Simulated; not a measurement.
# Cu8Nd4, PBE: a self-consistent calculation at fixed positions

Program: an electronic-structure code (development build), plane waves with its own PAW datasets. The cell is strained, with displaced atoms. It was generated, and needn't be a real material.

## Input

Lengths are in Å, energies in eV and positions fractional. Keys for the starting density, mixing and convergence are left out.

```yaml
crystal:
  lattice:
    - [2.153322, 3.611062, 3.747448]
    - [4.44327, -6.985223, -0.305287]
    - [2.318325, 3.391852, -3.637169]
  atoms:
    - { symbol: Cu, position: [0.691368, 0.457957, 0.357309] }
    - { symbol: Cu, position: [0.165987, 0.943138, 0.84323] }
    - { symbol: Cu, position: [0.869674, 0.247368, 0.529007] }
    - { symbol: Cu, position: [0.401741, 0.735449, 0.027531] }
    - { symbol: Cu, position: [0.799362, 0.024916, 0.15119] }
    - { symbol: Cu, position: [0.286695, 0.497084, 0.640705] }
    - { symbol: Cu, position: [0.637626, 0.230245, 0.90021] }
    - { symbol: Cu, position: [0.10369, 0.710971, 0.440648] }
    - { symbol: Nd, position: [0.212765, 0.41089, 0.081208] }
    - { symbol: Nd, position: [0.643965, 0.84352, 0.596788] }
    - { symbol: Nd, position: [0.294382, 0.140928, 0.424937] }
    - { symbol: Nd, position: [0.832587, 0.623612, 0.931346] }
kpoints:
  mp_grid: { grid: [4, 3, 4], shift: [0.5, 0.5, 0.0] }
magnetization:
  spin_polarized: false
scf:
  occupations: { method: fermi_dirac }
  lower_state_search: "off"
hamiltonian:
  pseudopotentials: { kind: paw }
  xc: pbe
basis:
  ecutwfc: 420
```

## Result

- Free energy: -82320.0948 eV per cell, -6860.0079 eV per atom (its zero depends on the PAW datasets)
- Energy extrapolated to zero smearing: -82318.8973 eV per cell
- Valence electrons: 208
- k-points at the start of the run: 24
- Spin: not polarised

Electrons near each atom are the smooth valence density's integral over a sphere (radii in Å: Cu 1.40, Nd 1.40). The spheres may overlap, only waves up to 11 Å⁻¹ are summed, and the values aren't ionic charges.

| Atom | Electrons |
|---|---|
| Cu 1 | 18.58 |
| Cu 2 | 18.48 |
| Cu 3 | 18.70 |
| Cu 4 | 18.72 |
| Cu 5 | 18.52 |
| Cu 6 | 18.73 |
| Cu 7 | 18.44 |
| Cu 8 | 18.58 |
| Nd 9 | 11.69 |
| Nd 10 | 11.60 |
| Nd 11 | 11.53 |
| Nd 12 | 11.61 |

Long-wave Fourier components of the smooth valence density, as its integral over the cell times exp(-iG·r), in electrons:

| h k l | d, Å | Re | Im |
|---|---|---|---|
| 0 1 0 | 7.491 | -8.81 | 0.75 |
| 0 0 1 | 5.282 | -3.44 | 4.72 |
| 1 0 0 | 5.253 | 2.30 | 3.17 |
| 1 -1 0 | 5.227 | -22.0 | 7.45 |
| 0 1 -1 | 4.925 | 21.5 | 7.14 |
| 1 -1 1 | 4.137 | 4.53 | 1.48 |
| 0 1 1 | 3.889 | 19.4 | 13.6 |
| 1 0 1 | 3.766 | -0.10 | -1.87 |
| 0 2 0 | 3.745 | -5.31 | -2.01 |
| 1 1 0 | 3.739 | 41.6 | 10.1 |
| 1 -2 0 | 3.711 | 1.61 | -3.15 |
| 1 0 -1 | 3.685 | -37.5 | 4.47 |
| 1 -2 1 | 3.492 | 71.2 | -13.2 |
| 0 2 -1 | 3.487 | 13.0 | 6.35 |

This state isn't known to be the ground state.
